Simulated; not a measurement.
# Si2CaIn2, a composed functional: a self-consistent calculation at fixed positions

Program: an electronic-structure code (development build), plane waves with its own PAW datasets. The cell is a known structure type with other elements put in, at an estimated volume. It was generated, and needn't be a real material.

## Input

Lengths are in Å, energies in eV and positions fractional. Keys for the starting density, mixing and convergence are left out.

```yaml
crystal:
  lattice:
    - [0.0, 4.491011, 0.0]
    - [4.491011, 0.0, 0.0]
    - [2.245505, 2.245505, -5.78173]
  atoms:
    - { symbol: Si, position: [0.38767, 0.38767, 0.22466] }
    - { symbol: Si, position: [0.61233, 0.61233, 0.77534] }
    - { symbol: Ca, position: [0.0, 0.0, 0.0] }
    - { symbol: In, position: [0.75, 0.25, 0.5] }
    - { symbol: In, position: [0.25, 0.75, 0.5] }
kpoints:
  mp_grid: { grid: [4, 4, 3], shift: [0.5, 0.5, 0.0] }
magnetization:
  spin_polarized: false
scf:
  occupations: { method: fermi_dirac, width: 0.0114 }
  lower_state_search: "off"
hamiltonian:
  pseudopotentials: { kind: paw }
  xc: { exchange: r2scan, correlation: pbe }
basis:
  ecutwfc: 500
```

## Result

- Free energy: -14322.8280 eV per cell, -2864.5656 eV per atom (its zero depends on the PAW datasets)
- Energy extrapolated to zero smearing: -14322.8280 eV per cell
- Valence electrons: 44
- k-points at the start of the run: 16
- Spin: not polarised

Electrons near each atom are the smooth valence density's integral over a sphere (radii in Å: Si 1.40, Ca 1.40, In 1.40). The spheres may overlap, only waves up to 11 Å⁻¹ are summed, and the values aren't ionic charges.

| Atom | Electrons |
|---|---|
| Si 1 | 3.25 |
| Si 2 | 3.25 |
| Ca 3 | 8.30 |
| In 4 | 11.54 |
| In 5 | 11.54 |

Long-wave Fourier components of the smooth valence density, as its integral over the cell times exp(-iG·r), in electrons:

| h k l | d, Å | Re | Im |
|---|---|---|---|
| 0 0 1 | 5.782 | -12.9 | 0.00 |
| 0 1 0 | 4.186 | 3.71 | 0.00 |
| 0 1 1 | 4.186 | 3.68 | 0.00 |
| 1 0 0 | 4.186 | 3.71 | 0.00 |
| 1 0 1 | 4.186 | 3.68 | 0.00 |
| 1 -1 0 | 3.176 | -7.69 | 0.00 |
| 1 1 1 | 3.176 | -7.67 | 0.00 |
| 0 1 2 | 2.925 | 6.52 | 0.00 |
| 0 1 -1 | 2.925 | 6.52 | 0.00 |
| 1 0 2 | 2.925 | 6.52 | 0.00 |
| 1 0 -1 | 2.925 | 6.52 | 0.00 |
| 0 0 2 | 2.891 | 18.1 | 0.00 |
| 1 -1 1 | 2.783 | 19.6 | 0.00 |
| 1 -1 -1 | 2.783 | 19.6 | 0.00 |

This state isn't known to be the ground state.
